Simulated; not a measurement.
# Pd2F6YRb, B3LYP: a self-consistent calculation at fixed positions

Program: an electronic-structure code (development build), plane waves with its own PAW datasets. The cell is a known structure type with other elements put in, at an estimated volume. It was generated, and needn't be a real material.

## Input

Lengths are in Å, energies in eV and positions fractional. Keys for the starting density, mixing and convergence are left out.

```yaml
crystal:
  lattice:
    - [0.0, 4.423943, 4.423943]
    - [4.423943, 0.0, 4.423943]
    - [4.423943, 4.423943, 0.0]
  atoms:
    - { symbol: Pd, position: [0.25, 0.25, 0.25] }
    - { symbol: Pd, position: [0.75, 0.75, 0.75] }
    - { symbol: F, position: [0.78, 0.22, 0.22] }
    - { symbol: F, position: [0.22, 0.78, 0.22] }
    - { symbol: F, position: [0.22, 0.78, 0.78] }
    - { symbol: F, position: [0.78, 0.22, 0.78] }
    - { symbol: F, position: [0.22, 0.22, 0.78] }
    - { symbol: F, position: [0.78, 0.78, 0.22] }
    - { symbol: "Y", position: [0.0, 0.0, 0.0] }
    - { symbol: Rb, position: [0.5, 0.5, 0.5] }
kpoints:
  mp_grid: { grid: [2, 2, 2], shift: [0, 0, 0] }
magnetization:
  spin_polarized: false
scf:
  occupations: { method: fermi_dirac }
hamiltonian:
  pseudopotentials: { kind: paw }
  xc: b3lyp
basis:
  ecutwfc: 420
```

## Result

The hybrid ran on the mesh above. Its free energy and density were then corrected to a 4×4×4 mesh, by adding the change that a BLYP run showed between the two meshes.

- Free energy: -25975.4950 eV per cell, -2597.5495 eV per atom (its zero depends on the PAW datasets)
- Valence electrons: 98
- k-points at the start of the run: 3
- Spin: not polarised

Electrons near each atom are the smooth valence density's integral over a sphere (radii in Å: Pd 1.40, F 0.96, Y 1.40, Rb 1.40). The spheres may overlap, only waves up to 11 Å⁻¹ are summed, and the values aren't ionic charges.

| Atom | Electrons |
|---|---|
| Pd 1 | 16.59 |
| Pd 2 | 16.59 |
| F 3 | 6.80 |
| F 4 | 6.80 |
| F 5 | 6.80 |
| F 6 | 6.80 |
| F 7 | 6.80 |
| F 8 | 6.80 |
| Y 9 | 10.35 |
| Rb 10 | 7.63 |

Long-wave Fourier components of the smooth valence density, as its integral over the cell times exp(-iG·r), in electrons:

| h k l | d, Å | Re | Im |
|---|---|---|---|
| 0 0 1 | 5.108 | 8.77 | 0.00 |
| 0 1 0 | 5.108 | 8.77 | 0.00 |
| 1 0 0 | 5.108 | 8.77 | 0.00 |
| 1 1 1 | 5.108 | 8.77 | 0.00 |
| 0 1 1 | 4.424 | -1.41 | 0.00 |
| 1 0 1 | 4.424 | -1.41 | 0.00 |
| 1 1 0 | 4.424 | -1.41 | 0.00 |
| 0 1 -1 | 3.128 | 24.3 | 0.00 |
| 1 0 -1 | 3.128 | 24.3 | 0.00 |
| 1 1 2 | 3.128 | 24.3 | 0.00 |
| 1 2 1 | 3.128 | 24.3 | 0.00 |
| 1 -1 0 | 3.128 | 24.3 | 0.00 |
| 2 1 1 | 3.128 | 24.3 | 0.00 |
| 0 1 2 | 2.668 | -0.55 | 0.00 |

This state isn't known to be the ground state.
